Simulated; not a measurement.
# Rh6P4Mg, LDA: a self-consistent calculation at fixed positions

Program: an electronic-structure code (development build), plane waves with its own PAW datasets. The cell is strained, with displaced atoms. It was generated, and needn't be a real material.

## Input

Lengths are in Å, energies in eV and positions fractional. Keys for the starting density, mixing and convergence are left out.

```yaml
crystal:
  lattice:
    - [3.575424, 6.210372, -0.017328]
    - [-3.548206, 6.194658, -0.019818]
    - [0.001247, -0.010737, 3.539914]
  atoms:
    - { symbol: Rh, position: [0.187623, 0.622529, 0.504219] }
    - { symbol: Rh, position: [0.606329, 0.197603, 0.488786] }
    - { symbol: Rh, position: [0.199351, 0.183867, 0.510415] }
    - { symbol: Rh, position: [0.53387, 0.932842, 0.991586] }
    - { symbol: Rh, position: [0.933852, 0.532526, 0.003852] }
    - { symbol: Rh, position: [0.536593, 0.528329, 0.997474] }
    - { symbol: P, position: [0.325523, 0.33574, 0.009944] }
    - { symbol: Mg, position: [0.003549, 0.998321, 0.010563] }
    - { symbol: P, position: [0.8117, 0.376938, 0.509244] }
    - { symbol: P, position: [0.370878, 0.81742, 0.496148] }
    - { symbol: P, position: [0.810183, 0.818222, 0.487998] }
kpoints:
  mp_grid: { grid: [3, 3, 5], shift: [0.5, 0.0, 0.0] }
magnetization:
  spin_polarized: false
scf:
  occupations: { method: fermi_dirac }
  lower_state_search: "off"
hamiltonian:
  pseudopotentials: { kind: paw }
  xc: lda
basis:
  ecutwfc: 420
```

## Result

- Free energy: -42485.8640 eV per cell, -3862.3513 eV per atom (its zero depends on the PAW datasets)
- Energy extrapolated to zero smearing: -42485.7754 eV per cell
- Valence electrons: 132
- k-points at the start of the run: 23
- Spin: not polarised

Electrons near each atom are the smooth valence density's integral over a sphere (radii in Å: Rh 1.40, P 1.39, Mg 1.40). The spheres may overlap, only waves up to 11 Å⁻¹ are summed, and the values aren't ionic charges.

| Atom | Electrons |
|---|---|
| Rh 1 | 16.53 |
| Rh 2 | 16.54 |
| Rh 3 | 16.59 |
| Rh 4 | 16.52 |
| Rh 5 | 16.50 |
| Rh 6 | 16.48 |
| P 7 | 5.14 |
| Mg 8 | 8.92 |
| P 9 | 4.94 |
| P 10 | 5.04 |
| P 11 | 4.99 |

Long-wave Fourier components of the smooth valence density, as its integral over the cell times exp(-iG·r), in electrons:

| h k l | d, Å | Re | Im |
|---|---|---|---|
| 1 1 0 | 6.202 | -9.16 | 4.65 |
| 1 0 0 | 6.189 | -9.62 | -5.46 |
| 0 1 0 | 6.166 | -8.33 | -4.52 |
| 2 1 0 | 3.583 | -8.27 | -0.34 |
| 1 2 0 | 3.569 | -9.92 | -0.38 |
| 1 -1 0 | 3.562 | -8.92 | -3.60 |
| 0 0 1 | 3.540 | 2.89 | 0.04 |
| 2 2 0 | 3.101 | 15.7 | 20.1 |
| 2 0 0 | 3.095 | 16.4 | -20.8 |
| 0 2 0 | 3.083 | 15.7 | -19.4 |
| 1 1 -1 | 3.082 | -6.27 | -17.4 |
| 1 0 -1 | 3.076 | -5.48 | 19.5 |
| 0 1 -1 | 3.075 | -5.33 | 17.9 |
| 1 0 1 | 3.070 | -2.94 | 18.6 |

This state isn't known to be the ground state.
